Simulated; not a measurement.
# Ca4Si4Mg4, r2SCAN: a self-consistent calculation at fixed positions

Program: an electronic-structure code (development build), plane waves with its own PAW datasets. The cell is strained, with displaced atoms. It was generated, and needn't be a real material.

## Input

Lengths are in Å, energies in eV and positions fractional. Keys for the starting density, mixing and convergence are left out.

```yaml
crystal:
  lattice:
    - [7.185041, -0.003956, -0.002745]
    - [-0.002344, 4.252504, -0.008586]
    - [-0.003059, -0.016144, 8.095652]
  atoms:
    - { symbol: Ca, position: [0.016421, 0.257333, 0.678305] }
    - { symbol: Ca, position: [0.476187, 0.749004, 0.180604] }
    - { symbol: Ca, position: [0.513041, 0.243446, 0.826633] }
    - { symbol: Ca, position: [0.979492, 0.749537, 0.316779] }
    - { symbol: Si, position: [0.263357, 0.253848, 0.36291] }
    - { symbol: Si, position: [0.229785, 0.738772, 0.880635] }
    - { symbol: Si, position: [0.777094, 0.226233, 0.103497] }
    - { symbol: Si, position: [0.736214, 0.715773, 0.613814] }
    - { symbol: Mg, position: [0.147876, 0.265544, 0.052972] }
    - { symbol: Mg, position: [0.354845, 0.753968, 0.56537] }
    - { symbol: Mg, position: [0.647935, 0.240757, 0.438629] }
    - { symbol: Mg, position: [0.854707, 0.734111, 0.950507] }
kpoints:
  mp_grid: { grid: [3, 4, 3], shift: [0.0, 0.0, 0.5] }
magnetization:
  spin_polarized: false
scf:
  occupations: { method: fermi_dirac }
  lower_state_search: "off"
hamiltonian:
  pseudopotentials: { kind: paw }
  xc: r2scan
basis:
  ecutwfc: 500
```

## Result

- Free energy: -17553.6084 eV per cell, -1462.8007 eV per atom (its zero depends on the PAW datasets)
- Energy extrapolated to zero smearing: -17553.5930 eV per cell
- Valence electrons: 96
- k-points at the start of the run: 19
- Spin: not polarised

Electrons near each atom are the smooth valence density's integral over a sphere (radii in Å: Ca 1.40, Si 1.40, Mg 1.40). The spheres may overlap, only waves up to 11 Å⁻¹ are summed, and the values aren't ionic charges.

| Atom | Electrons |
|---|---|
| Ca 1 | 8.51 |
| Ca 2 | 8.52 |
| Ca 3 | 8.53 |
| Ca 4 | 8.53 |
| Si 5 | 3.38 |
| Si 6 | 3.45 |
| Si 7 | 3.45 |
| Si 8 | 3.39 |
| Mg 9 | 9.18 |
| Mg 10 | 9.04 |
| Mg 11 | 9.07 |
| Mg 12 | 9.17 |

Long-wave Fourier components of the smooth valence density, as the integral over the cell of the density times exp(-iG·r), in electrons:

| h k l | d, Å | Re | Im |
|---|---|---|---|
| 0 0 1 | 8.096 | 1.31 | -0.38 |
| 1 0 0 | 7.185 | 0.43 | -0.38 |
| 1 0 -1 | 5.376 | 6.37 | -0.33 |
| 1 0 1 | 5.372 | 7.55 | -0.82 |
| 0 1 0 | 4.253 | -1.43 | -0.01 |
| 0 0 2 | 4.048 | 7.39 | -0.34 |
| 0 1 -1 | 3.771 | -9.03 | 0.33 |
| 0 1 1 | 3.759 | 6.40 | -0.86 |
| 1 -1 0 | 3.661 | -1.84 | 0.39 |
| 1 1 0 | 3.658 | -1.73 | 0.24 |
| 2 0 0 | 3.592 | 9.88 | 1.46 |
| 1 0 -2 | 3.528 | 11.8 | 2.01 |
| 1 0 2 | 3.526 | -10.7 | 0.84 |
| 1 -1 1 | 3.340 | 16.1 | -1.06 |

This state isn't known to be the ground state.
